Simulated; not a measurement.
# K3Sr, PBE: a self-consistent calculation at fixed positions

Program: an electronic-structure code (development build), plane waves with its own PAW datasets. The cell is disordered. It was generated, and needn't be a real material.

## Input

Lengths are in Å, energies in eV and positions fractional. Keys for the starting density, mixing and convergence are left out.

```yaml
crystal:
  lattice:
    - [5.829505, 0.30478, 0.558715]
    - [-0.38758, 5.630223, -0.711976]
    - [0.253785, 1.261527, 4.364064]
  atoms:
    - { symbol: K, position: [0.830961, 0.759054, 0.061594] }
    - { symbol: K, position: [0.323398, 0.92791, 0.566908] }
    - { symbol: K, position: [0.315714, 0.4678, 0.140398] }
    - { symbol: Sr, position: [0.813787, 0.245907, 0.554218] }
kpoints:
  mp_grid: { grid: [3, 3, 4], shift: [0.5, 0.0, 0.5] }
magnetization:
  spin_polarized: false
scf:
  occupations: { method: fermi_dirac }
  lower_state_search: "off"
hamiltonian:
  pseudopotentials: { kind: paw }
  xc: pbe
basis:
  ecutwfc: 420
```

## Result

- Free energy: -8154.3134 eV per cell, -2038.5784 eV per atom (its zero depends on the PAW datasets)
- Energy extrapolated to zero smearing: -8154.2346 eV per cell
- Valence electrons: 37
- k-points at the start of the run: 18
- Spin: not polarised

Electrons near each atom are the smooth valence density's integral over a sphere (radii in Å: K 1.40, Sr 1.40). The spheres may overlap, only waves up to 11 Å⁻¹ are summed, and the values aren't ionic charges.

| Atom | Electrons |
|---|---|
| K 1 | 7.93 |
| K 2 | 7.91 |
| K 3 | 7.91 |
| Sr 4 | 8.07 |

Long-wave Fourier components of the smooth valence density, as its integral over the cell times exp(-iG·r), in electrons:

| h k l | d, Å | Re | Im |
|---|---|---|---|
| 1 0 0 | 5.779 | 0.38 | 0.23 |
| 0 1 0 | 5.615 | 0.02 | 1.36 |
| 0 0 1 | 4.434 | -1.90 | -2.60 |
| 1 -1 0 | 4.140 | -1.30 | 1.10 |
| 1 1 0 | 3.923 | 1.56 | 0.97 |
| 1 0 1 | 3.843 | -0.37 | 1.62 |
| 0 1 1 | 3.781 | -6.16 | 14.1 |
| 1 1 1 | 3.331 | 0.09 | 15.1 |
| 1 0 -1 | 3.264 | 2.95 | 0.87 |
| 0 1 -1 | 3.241 | -9.33 | 0.78 |
| 1 -1 1 | 3.032 | 16.6 | -5.34 |
| 1 -1 -1 | 3.020 | 10.7 | 8.54 |
| 2 0 0 | 2.889 | -11.8 | 14.7 |
| 0 2 0 | 2.808 | -1.71 | 5.84 |

This state isn't known to be the ground state.
